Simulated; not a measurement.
# H2, PBE: a self-consistent calculation at fixed positions

Program: an electronic-structure code (development build), plane waves with its own PAW datasets. The cell is a crystal's, with a point defect. It was generated, and needn't be a real material.

## Input

Lengths are in Å, energies in eV and positions fractional. Keys for the starting density, mixing and convergence are left out.

```yaml
crystal:
  lattice:
    - [-0.003389, 2.209649, 2.259033]
    - [2.231461, 0.003632, 2.252012]
    - [2.255993, 2.227159, -0.020899]
  atoms:
    - { symbol: H, position: [0.283191, 0.205495, 0.251401] }
    - { symbol: H, position: [0.80199, 0.758375, 0.759121] }
kpoints:
  mp_grid: { grid: [7, 7, 7], shift: [0.0, 0.0, 0.0] }
magnetization:
  spin_polarized: false
scf:
  occupations: { method: fermi_dirac }
  lower_state_search: "off"
hamiltonian:
  pseudopotentials: { kind: paw }
  xc: pbe
basis:
  ecutwfc: 420
```

## Result

- Free energy: -27.7956 eV per cell, -13.8978 eV per atom (its zero depends on the PAW datasets)
- Energy extrapolated to zero smearing: -27.7883 eV per cell
- Valence electrons: 2
- k-points at the start of the run: 172
- Spin: not polarised

Electrons near each atom are the smooth valence density's integral over a sphere (radii in Å: H 0.66). The spheres may overlap, only waves up to 11 Å⁻¹ are summed, and the values aren't ionic charges.

| Atom | Electrons |
|---|---|
| H 1 | 0.39 |
| H 2 | 0.39 |

Long-wave Fourier components of the smooth valence density, as its integral over the cell times exp(-iG·r), in electrons:

| h k l | d, Å | Re | Im |
|---|---|---|---|
| 0 0 1 | 2.613 | 0.03 | 0.00 |
| 1 0 0 | 2.586 | 0.06 | -0.02 |
| 1 1 1 | 2.582 | -0.27 | 0.05 |
| 0 1 0 | 2.576 | 0.18 | 0.02 |
| 1 1 0 | 2.266 | -0.67 | 0.10 |
| 0 1 1 | 2.245 | -0.67 | -0.05 |
| 1 0 1 | 2.216 | -0.65 | 0.20 |
| 1 0 -1 | 1.605 | 0.35 | -0.08 |
| 0 1 -1 | 1.589 | 0.34 | 0.05 |
| 1 2 1 | 1.585 | 0.32 | -0.02 |
| 1 1 2 | 1.585 | 0.33 | -0.07 |
| 2 1 1 | 1.580 | 0.30 | -0.14 |
| 1 -1 0 | 1.570 | 0.32 | -0.13 |
| 1 1 -1 | 1.371 | 0.05 | -0.01 |

This state isn't known to be the ground state.
